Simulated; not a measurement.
# PrO3Co, a composed functional: a self-consistent calculation at fixed positions

Program: an electronic-structure code (development build), plane waves with its own PAW datasets. The cell matches entry 4124853 of the Crystallography Open Database, at 1.020 times its volume per atom.

## Input

Lengths are in Å, energies in eV and positions fractional. Keys for the starting density, mixing and convergence are left out.

```yaml
crystal:
  lattice:
    - [3.80535717, 0.0, 0.0]
    - [0.0, 3.80535717, 0.0]
    - [0.0, 0.0, 3.80535717]
  atoms:
    - { symbol: Pr, position: [0.0, 0.0, 0.0], spin: 2.0 }
    - { symbol: O, position: [0.5, 0.5, 0.0] }
    - { symbol: O, position: [0.0, 0.5, 0.5] }
    - { symbol: O, position: [0.5, 0.0, 0.5] }
    - { symbol: Co, position: [0.5, 0.5, 0.5], spin: -3.0 }
kpoints:
  mp_grid: { grid: [5, 5, 5], shift: [0, 0, 0] }
magnetization:
  spin_polarized: true
scf:
  occupations: { method: fermi_dirac, width: 0.0323 }
hamiltonian:
  pseudopotentials: { kind: paw }
  xc:
    exchange: pbe
    correlation: pbe
    exx: { coeff: 0.389, omega: 0.259 }
basis:
  ecutwfc: 420
```

## Result

- Free energy: -13769.1826 eV per cell, -2753.8365 eV per atom (its zero depends on the PAW datasets)
- Energy extrapolated to zero smearing: -13769.1826 eV per cell
- Valence electrons: 48
- k-points at the start of the run: 10
- Spin: collinear
- Total spin moment of the cell: about 2.0 μB

Electrons near each atom are the smooth valence density's integral over a sphere (radii in Å: Pr 1.40, O 0.95, Co 1.39). The spheres may overlap, only waves up to 11 Å⁻¹ are summed, and the values aren't ionic charges. The spin moments are the program's own, from other spheres that don't overlap.

| Atom | Electrons | Spin moment, μB |
|---|---|---|
| Pr 1 | 10.18 | 1.97 |
| O 2 | 5.79 | -0.01 |
| O 3 | 5.79 | -0.01 |
| O 4 | 5.79 | -0.01 |
| Co 5 | 17.86 | 0.00 |

Long-wave Fourier components of the smooth valence density, as the integral over the cell of the density times exp(-iG·r), in electrons:

| h k l | d, Å | Re | Im |
|---|---|---|---|
| 0 0 1 | 3.805 | -11.5 | 0.00 |
| 0 1 0 | 3.805 | -11.5 | 0.00 |
| 1 0 0 | 3.805 | -11.5 | 0.00 |
| 0 1 1 | 2.691 | 12.1 | 0.00 |
| 0 1 -1 | 2.691 | 12.1 | 0.00 |
| 1 0 1 | 2.691 | 12.1 | 0.00 |
| 1 0 -1 | 2.691 | 12.1 | 0.00 |
| 1 1 0 | 2.691 | 12.1 | 0.00 |
| 1 -1 0 | 2.691 | 12.1 | 0.00 |
| 1 1 1 | 2.197 | 3.22 | 0.00 |
| 1 1 -1 | 2.197 | 3.22 | 0.00 |
| 1 -1 1 | 2.197 | 3.23 | 0.00 |
| 1 -1 -1 | 2.197 | 3.29 | 0.00 |
| 0 0 2 | 1.903 | 19.5 | 0.00 |

This state isn't known to be the ground state. A hybrid can settle in a wrong state on a partly filled d or f shell, so these values are doubtful.
